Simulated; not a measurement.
# CoO3Bi, r2SCAN: a self-consistent calculation at fixed positions

Program: an electronic-structure code (development build), plane waves with its own PAW datasets. The cell is a known structure type with other elements put in, at an estimated volume. It was generated, and needn't be a real material.

## Input

Lengths are in Å, energies in eV and positions fractional. Keys for the starting density, mixing and convergence are left out.

```yaml
crystal:
  lattice:
    - [3.83235537, 0.0, 0.0]
    - [0.0, 3.83235537, 0.0]
    - [0.0, 0.0, 3.83235537]
  atoms:
    - { symbol: Co, position: [0.0, 0.0, 0.0], spin: 4.0 }
    - { symbol: O, position: [0.5, 0.0, 0.0] }
    - { symbol: O, position: [0.0, 0.5, 0.0] }
    - { symbol: O, position: [0.0, 0.0, 0.5] }
    - { symbol: Bi, position: [0.5, 0.5, 0.5] }
kpoints:
  mp_grid: { grid: [5, 5, 5], shift: [0.0, 0.0, 0.0] }
magnetization:
  spin_polarized: true
scf:
  occupations: { method: fermi_dirac }
hamiltonian:
  pseudopotentials: { kind: paw }
  xc: r2scan
basis:
  ecutwfc: 500
```

## Result

- Free energy: -19245.8878 eV per cell, -3849.1776 eV per atom (its zero depends on the PAW datasets)
- Energy extrapolated to zero smearing: -19245.8764 eV per cell
- Valence electrons: 50
- k-points at the start of the run: 63 (the crystal's symmetry wasn't imposed)
- Spin: collinear, with every site's spin moment under 0.01 μB

Electrons near each atom are the smooth valence density's integral over a sphere (radii in Å: Co 1.39, O 0.95, Bi 1.40). The spheres may overlap, only waves up to 11 Å⁻¹ are summed, and the values aren't ionic charges.

| Atom | Electrons |
|---|---|
| Co 1 | 17.76 |
| O 2 | 5.70 |
| O 3 | 5.70 |
| O 4 | 5.70 |
| Bi 5 | 12.30 |

Long-wave Fourier components of the smooth valence density, as the integral over the cell of the density times exp(-iG·r), in electrons:

| h k l | d, Å | Re | Im |
|---|---|---|---|
| 0 0 1 | 3.832 | 9.20 | 0.00 |
| 0 1 0 | 3.832 | 9.20 | 0.00 |
| 1 0 0 | 3.832 | 9.20 | 0.00 |
| 0 1 1 | 2.710 | 14.5 | 0.00 |
| 0 1 -1 | 2.710 | 14.5 | 0.00 |
| 1 0 1 | 2.710 | 14.5 | 0.00 |
| 1 0 -1 | 2.710 | 14.5 | 0.00 |
| 1 1 0 | 2.710 | 14.5 | 0.00 |
| 1 -1 0 | 2.710 | 14.5 | 0.00 |
| 1 1 1 | 2.213 | -5.29 | 0.00 |
| 1 1 -1 | 2.213 | -5.29 | 0.00 |
| 1 -1 1 | 2.213 | -5.30 | 0.00 |
| 1 -1 -1 | 2.213 | -5.29 | 0.00 |
| 0 0 2 | 1.916 | 21.8 | 0.00 |

This state isn't known to be the ground state.
